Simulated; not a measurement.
# MnBr2, PBE: a self-consistent calculation at fixed positions

Program: an electronic-structure code (development build), plane waves with its own PAW datasets. The cell matches entry 9009109 of the Crystallography Open Database, at 1.047 times its volume per atom.

## Input

Lengths are in Å, energies in eV and positions fractional. Keys for the starting density, mixing and convergence are left out.

```yaml
crystal:
  lattice:
    - [3.879231, 0.0, 0.0]
    - [-1.939615, 3.359515, 0.0]
    - [0.0, 0.0, 6.285979]
  atoms:
    - { symbol: Mn, position: [0.0, 0.0, 0.0] }
    - { symbol: Br, position: [0.33333, 0.66667, 0.25] }
    - { symbol: Br, position: [0.66667, 0.33333, 0.75] }
kpoints:
  mp_grid: { grid: [5, 5, 3], shift: [0.0, 0.0, 0.5] }
magnetization:
  spin_polarized: false
scf:
  occupations: { method: fermi_dirac }
  lower_state_search: "off"
hamiltonian:
  pseudopotentials: { kind: paw }
  xc: pbe
basis:
  ecutwfc: 420
```

## Result

- Free energy: -9464.8302 eV per cell, -3154.9434 eV per atom (its zero depends on the PAW datasets)
- Energy extrapolated to zero smearing: -9464.7127 eV per cell
- Valence electrons: 29
- k-points at the start of the run: 12
- Spin: not polarised

Electrons near each atom are the smooth valence density's integral over a sphere (radii in Å: Mn 1.40, Br 1.40). The spheres may overlap, only waves up to 11 Å⁻¹ are summed, and the values aren't ionic charges.

| Atom | Electrons |
|---|---|
| Mn 1 | 13.92 |
| Br 2 | 6.00 |
| Br 3 | 6.00 |

Long-wave Fourier components of the smooth valence density, as its integral over the cell times exp(-iG·r), in electrons:

| h k l | d, Å | Re | Im |
|---|---|---|---|
| 0 0 1 | 6.286 | 13.5 | 0.00 |
| 0 1 0 | 3.360 | 7.61 | 0.00 |
| 1 0 0 | 3.360 | 7.61 | 0.00 |
| 1 -1 0 | 3.360 | 7.61 | 0.00 |
| 0 0 2 | 3.143 | 4.51 | 0.00 |
| 0 1 1 | 2.963 | 15.0 | 0.00 |
| 0 1 -1 | 2.963 | 5.48 | 0.00 |
| 1 0 1 | 2.963 | 5.48 | 0.00 |
| 1 0 -1 | 2.963 | 15.0 | 0.00 |
| 1 -1 1 | 2.963 | 15.0 | 0.00 |
| 1 -1 -1 | 2.963 | 5.48 | 0.00 |
| 0 1 2 | 2.295 | 9.95 | 0.00 |
| 0 1 -2 | 2.295 | 9.95 | 0.00 |
| 1 0 2 | 2.295 | 9.95 | 0.00 |

This state isn't known to be the ground state.
